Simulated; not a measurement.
# Se2, r2SCANh: a self-consistent calculation at fixed positions

Program: an electronic-structure code (development build), plane waves with its own PAW datasets. The cell is a known structure type with other elements put in, then strained and with its atoms displaced. It was generated, and needn't be a real material.

## Input

Lengths are in Å, energies in eV and positions fractional. Keys for the starting density, mixing and convergence are left out.

```yaml
crystal:
  lattice:
    - [3.483641, 0.016958, 0.016754]
    - [0.016958, 3.43505, 0.030751]
    - [0.016754, 0.030751, 3.389654]
  atoms:
    - { symbol: Se, position: [0.041827, 0.976606, 0.026163] }
    - { symbol: Se, position: [0.561137, 0.511653, 0.484733] }
kpoints:
  mp_grid: { grid: [3, 3, 3], shift: [0, 0, 0] }
magnetization:
  spin_polarized: false
scf:
  occupations: { method: fermi_dirac }
hamiltonian:
  pseudopotentials: { kind: paw }
  xc: r2scanh
basis:
  ecutwfc: 500
```

## Result

The hybrid ran on the mesh above. Its free energy and density were then corrected to a 5×5×5 mesh, by adding the change that an r2SCAN run showed between the two meshes.

- Free energy: -10953.9854 eV per cell, -5476.9927 eV per atom (its zero depends on the PAW datasets)
- Valence electrons: 32
- k-points at the start of the run: 14
- Spin: not polarised

Electrons near each atom are the smooth valence density's integral over a sphere (radii in Å: Se 1.40). The spheres may overlap, only waves up to 11 Å⁻¹ are summed, and the values aren't ionic charges.

| Atom | Electrons |
|---|---|
| Se 1 | 14.72 |
| Se 2 | 14.72 |

Long-wave Fourier components of the smooth valence density, as its integral over the cell times exp(-iG·r), in electrons:

| h k l | d, Å | Re | Im |
|---|---|---|---|
| 1 0 0 | 3.483 | 0.46 | 1.36 |
| 0 1 0 | 3.434 | -0.10 | 2.57 |
| 0 0 1 | 3.389 | -0.10 | -3.02 |
| 1 1 0 | 2.458 | 17.7 | -5.21 |
| 1 0 1 | 2.441 | 17.4 | -6.48 |
| 0 1 1 | 2.434 | 18.5 | 0.05 |
| 1 -1 0 | 2.434 | 17.3 | -6.53 |
| 1 0 -1 | 2.417 | 17.4 | -5.17 |
| 0 1 -1 | 2.391 | 17.7 | 1.26 |
| 1 1 1 | 2.008 | 0.20 | 0.60 |
| 1 -1 -1 | 1.983 | 0.40 | 1.17 |
| 1 -1 1 | 1.971 | -1.05 | -2.51 |
| 1 1 -1 | 1.971 | 1.13 | 4.37 |
| 2 0 0 | 1.742 | 10.6 | -8.00 |

This state isn't known to be the ground state.
